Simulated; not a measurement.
# TiC, r2SCANh: a self-consistent calculation at fixed positions

Program: an electronic-structure code (development build), plane waves with its own PAW datasets. The cell is a known structure type with other elements put in, at an estimated volume. It was generated, and needn't be a real material.

## Input

Lengths are in Å, energies in eV and positions fractional. Keys for the starting density, mixing and convergence are left out.

```yaml
crystal:
  lattice:
    - [0.0, 2.163185, 2.163185]
    - [2.163185, 0.0, 2.163185]
    - [2.163185, 2.163185, 0.0]
  atoms:
    - { symbol: Ti, position: [0.0, 0.0, 0.0] }
    - { symbol: C, position: [0.5, 0.5, 0.5] }
kpoints:
  mp_grid: { grid: [4, 4, 4], shift: [0, 0, 0] }
magnetization:
  spin_polarized: false
scf:
  occupations: { method: fermi_dirac }
hamiltonian:
  pseudopotentials: { kind: paw }
  xc: r2scanh
basis:
  ecutwfc: 500
```

## Result

The hybrid ran on the mesh above. Its free energy and density were then corrected to a 7×7×7 mesh, by adding the change that an r2SCAN run showed between the two meshes.

- Free energy: -2757.3718 eV per cell, -1378.6859 eV per atom (its zero depends on the PAW datasets)
- Valence electrons: 16
- k-points at the start of the run: 8
- Spin: not polarised

Electrons near each atom are the smooth valence density's integral over a sphere (radii in Å: Ti 1.40, C 1.06). The spheres may overlap, only waves up to 11 Å⁻¹ are summed, and the values aren't ionic charges.

| Atom | Electrons |
|---|---|
| Ti 1 | 11.49 |
| C 2 | 3.98 |

Long-wave Fourier components of the smooth valence density, as its integral over the cell times exp(-iG·r), in electrons:

| h k l | d, Å | Re | Im |
|---|---|---|---|
| 0 0 1 | 2.498 | 4.22 | 0.00 |
| 0 1 0 | 2.498 | 4.22 | 0.00 |
| 1 0 0 | 2.498 | 4.22 | 0.00 |
| 1 1 1 | 2.498 | 4.22 | 0.00 |
| 0 1 1 | 2.163 | 6.73 | 0.00 |
| 1 0 1 | 2.163 | 6.73 | 0.00 |
| 1 1 0 | 2.163 | 6.73 | 0.00 |
| 0 1 -1 | 1.530 | 3.54 | 0.00 |
| 1 0 -1 | 1.530 | 3.54 | 0.00 |
| 1 1 2 | 1.530 | 3.54 | 0.00 |
| 1 -1 0 | 1.530 | 3.54 | 0.00 |
| 1 2 1 | 1.530 | 3.54 | 0.00 |
| 2 1 1 | 1.530 | 3.54 | 0.00 |
| 0 1 2 | 1.304 | 1.95 | 0.00 |

This state isn't known to be the ground state.
